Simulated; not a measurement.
# Tb2Se2, a composed functional +U: a self-consistent calculation at fixed positions

Program: an electronic-structure code (development build), plane waves with its own PAW datasets. The cell is a known structure type with other elements put in, at an estimated volume. It was generated, and needn't be a real material.

## Input

Lengths are in Å, energies in eV and positions fractional. Keys for the starting density, mixing and convergence are left out.

```yaml
crystal:
  lattice:
    - [2.887069, 2.887069, 5.774138]
    - [-2.887069, 2.887069, 0.0]
    - [2.887069, 2.887069, 0.0]
  atoms:
    - { symbol: Tb, position: [0.0, 0.0, 0.0], spin: 6.0 }
    - { symbol: Tb, position: [0.5, 0.5, 0.0], spin: -6.0 }
    - { symbol: Se, position: [0.0, 0.5, 0.5] }
    - { symbol: Se, position: [0.5, 0.0, 0.5] }
kpoints:
  mp_grid: { grid: [3, 5, 5], shift: [0.0, 0.5, 0.0] }
magnetization:
  spin_polarized: true
scf:
  occupations: { method: fermi_dirac }
hamiltonian:
  pseudopotentials: { kind: paw }
  xc:
    exchange: { pbe: { weight: 1.0, kappa: 0.68, mu: 0.2154 } }
    correlation: lda
  hubbard:
    projectors: all-electron-ortho-atomic
    sites: [{ species: Tb, l: f, u_eff: 2.88 }]
basis:
  ecutwfc: 420
```

## Result

- Free energy: -31032.8983 eV per cell, -7758.2246 eV per atom (its zero depends on the PAW datasets)
- Energy extrapolated to zero smearing: -31032.8193 eV per cell
- Valence electrons: 70
- k-points at the start of the run: 38 (the crystal's symmetry wasn't imposed)
- Spin: collinear
- Total spin moment of the cell: about 0.0 μB

Electrons near each atom are the smooth valence density's integral over a sphere (radii in Å: Tb 1.40, Se 1.40). The spheres may overlap, only waves up to 11 Å⁻¹ are summed, and the values aren't ionic charges. The spin moments are the program's own, from other spheres that don't overlap.

| Atom | Electrons | Spin moment, μB |
|---|---|---|
| Tb 1 | 16.84 | 5.59 |
| Tb 2 | 16.84 | -5.59 |
| Se 3 | 15.30 | -0.01 |
| Se 4 | 15.30 | 0.01 |

Long-wave Fourier components of the smooth valence density, as its integral over the cell times exp(-iG·r), in electrons:

| h k l | d, Å | Re | Im |
|---|---|---|---|
| 0 0 1 | 3.334 | 1.64 | 0.00 |
| 1 1 0 | 3.334 | 1.64 | 0.00 |
| 1 -1 0 | 3.334 | 1.64 | 0.00 |
| 2 0 1 | 3.334 | 1.65 | 0.00 |
| 1 1 1 | 2.887 | 44.0 | 0.00 |
| 1 -1 1 | 2.887 | 44.0 | 0.00 |
| 2 0 0 | 2.887 | 43.9 | 0.00 |
| 3 1 1 | 2.042 | 31.7 | 0.00 |
| 3 -1 1 | 2.042 | 31.7 | 0.00 |
| 0 2 0 | 2.042 | 31.7 | 0.00 |
| 1 1 -1 | 2.042 | 31.7 | 0.00 |
| 1 -1 -1 | 2.042 | 31.7 | 0.00 |
| 2 0 2 | 2.042 | 31.7 | 0.00 |
| 0 2 1 | 1.741 | -0.80 | 0.00 |

This state isn't known to be the ground state. An open f shell has many self-consistent states, and a run often ends in a higher one.
